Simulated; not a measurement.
# Cu5Sr, PBE: a self-consistent calculation at fixed positions

Program: an electronic-structure code (development build), plane waves with its own PAW datasets. The cell is a crystal's, with a point defect. It was generated, and needn't be a real material.

## Input

Lengths are in Å, energies in eV and positions fractional. Keys for the starting density, mixing and convergence are left out.

```yaml
crystal:
  lattice:
    - [5.301536, 0.016814, -0.039591]
    - [-2.636206, 4.618381, -0.04778]
    - [-0.030538, -0.060187, 4.15752]
  atoms:
    - { symbol: Cu, position: [0.313573, 0.636206, 0.987826] }
    - { symbol: Sr, position: [0.709822, 0.313023, 0.004481] }
    - { symbol: Cu, position: [0.037084, 0.003171, 0.004748] }
    - { symbol: Cu, position: [0.502036, 0.952124, 0.540438] }
    - { symbol: Cu, position: [0.529901, 0.519698, 0.527411] }
    - { symbol: Cu, position: [0.997464, 0.493304, 0.507975] }
kpoints:
  mp_grid: { grid: [4, 4, 4], shift: [0.5, 0.0, 0.5] }
magnetization:
  spin_polarized: false
scf:
  occupations: { method: fermi_dirac }
  lower_state_search: "off"
hamiltonian:
  pseudopotentials: { kind: paw }
  xc: pbe
basis:
  ecutwfc: 420
```

## Result

- Free energy: -36665.8777 eV per cell, -6110.9796 eV per atom (its zero depends on the PAW datasets)
- Energy extrapolated to zero smearing: -36665.8319 eV per cell
- Valence electrons: 105
- k-points at the start of the run: 32
- Spin: not polarised

Electrons near each atom are the smooth valence density's integral over a sphere (radii in Å: Cu 1.40, Sr 1.40). The spheres may overlap, only waves up to 11 Å⁻¹ are summed, and the values aren't ionic charges.

| Atom | Electrons |
|---|---|
| Cu 1 | 18.56 |
| Sr 2 | 8.51 |
| Cu 3 | 18.07 |
| Cu 4 | 18.57 |
| Cu 5 | 18.50 |
| Cu 6 | 18.67 |

Long-wave Fourier components of the smooth valence density, as the integral over the cell of the density times exp(-iG·r), in electrons:

| h k l | d, Å | Re | Im |
|---|---|---|---|
| 0 1 0 | 4.625 | -14.3 | 12.3 |
| 1 0 0 | 4.611 | -8.37 | -9.04 |
| 1 -1 0 | 4.588 | -12.4 | 11.9 |
| 0 0 1 | 4.156 | -9.33 | 8.36 |
| 0 1 -1 | 3.137 | 21.2 | 1.81 |
| 1 0 -1 | 3.130 | 20.8 | -9.22 |
| 1 -1 1 | 3.083 | 15.7 | 0.81 |
| 1 -1 -1 | 3.077 | 20.1 | 5.95 |
| 0 1 1 | 3.048 | 16.3 | 0.23 |
| 1 0 1 | 3.046 | 21.6 | -21.7 |
| 1 1 0 | 2.672 | 16.6 | -8.71 |
| 1 -2 0 | 2.659 | 19.0 | -1.97 |
| 2 -1 0 | 2.651 | 15.2 | -8.45 |
| 0 2 0 | 2.313 | 43.8 | -5.58 |

This state isn't known to be the ground state.
